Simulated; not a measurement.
# Se2Rb4O6, a composed functional: a self-consistent calculation at fixed positions

Program: an electronic-structure code (development build), plane waves with its own PAW datasets. The cell is a known structure type with other elements put in, then strained and with its atoms displaced. It was generated, and needn't be a real material.

## Input

Lengths are in Å, energies in eV and positions fractional. Keys for the starting density, mixing and convergence are left out.

```yaml
crystal:
  lattice:
    - [-0.152627, 6.134837, -0.132701]
    - [5.242106, -3.199789, 0.080862]
    - [-0.01934, 0.153385, -7.315602]
  atoms:
    - { symbol: Se, position: [0.327363, 0.684056, 0.648821] }
    - { symbol: Se, position: [0.636358, 0.320588, 0.356015] }
    - { symbol: Rb, position: [0.641864, 0.335847, 0.880561] }
    - { symbol: Rb, position: [0.348017, 0.674255, 0.119775] }
    - { symbol: O, position: [0.758284, 0.527266, 0.561012] }
    - { symbol: O, position: [0.23754, 0.478683, 0.449841] }
    - { symbol: Rb, position: [0.044284, 0.028139, 0.502554] }
    - { symbol: Rb, position: [0.973655, 0.003907, 0.004964] }
    - { symbol: O, position: [0.176522, 0.813731, 0.785166] }
    - { symbol: O, position: [0.356579, 0.178099, 0.231253] }
    - { symbol: O, position: [0.800459, 0.188209, 0.221732] }
    - { symbol: O, position: [0.632239, 0.824847, 0.771814] }
kpoints:
  mp_grid: { grid: [4, 4, 3], shift: [0.0, 0.0, 0.0] }
magnetization:
  spin_polarized: false
scf:
  occupations: { method: fermi_dirac }
  lower_state_search: "off"
hamiltonian:
  pseudopotentials: { kind: paw }
  xc: { exchange: { rpw86: 0.85, slater: 0.15 }, correlation: lda }
basis:
  ecutwfc: 420
```

## Result

- Free energy: -27770.8591 eV per cell, -2314.2383 eV per atom (its zero depends on the PAW datasets)
- Energy extrapolated to zero smearing: -27770.7002 eV per cell
- Valence electrons: 104
- k-points at the start of the run: 26
- Spin: not polarised

Electrons near each atom are the smooth valence density's integral over a sphere (radii in Å: Se 1.40, Rb 1.40, O 0.95). The spheres may overlap, only waves up to 11 Å⁻¹ are summed, and the values aren't ionic charges.

| Atom | Electrons |
|---|---|
| Se 1 | 15.93 |
| Se 2 | 15.98 |
| Rb 3 | 7.50 |
| Rb 4 | 7.49 |
| O 5 | 5.59 |
| O 6 | 5.64 |
| Rb 7 | 7.59 |
| Rb 8 | 7.58 |
| O 9 | 5.67 |
| O 10 | 5.74 |
| O 11 | 5.64 |
| O 12 | 5.64 |

Long-wave Fourier components of the smooth valence density, as the integral over the cell of the density times exp(-iG·r), in electrons:

| h k l | d, Å | Re | Im |
|---|---|---|---|
| 0 0 1 | 7.311 | -13.9 | 0.46 |
| 1 -1 0 | 5.388 | -8.61 | -1.95 |
| 0 1 0 | 5.161 | -6.20 | -0.81 |
| 1 0 0 | 5.155 | -12.5 | -2.60 |
| 1 -1 1 | 4.421 | -6.11 | 0.86 |
| 1 0 1 | 4.281 | 10.9 | 5.01 |
| 1 -1 -1 | 4.258 | 10.8 | 4.04 |
| 0 1 -1 | 4.224 | 44.7 | 1.63 |
| 0 1 1 | 4.208 | -17.5 | 1.00 |
| 1 0 -1 | 4.147 | -5.29 | 1.28 |
| 0 0 2 | 3.655 | -6.59 | -0.23 |
| 1 -1 2 | 3.082 | 34.5 | 2.79 |
| 1 -2 0 | 3.066 | 36.8 | 4.74 |
| 2 -1 0 | 3.062 | 29.4 | 4.32 |

This state isn't known to be the ground state.
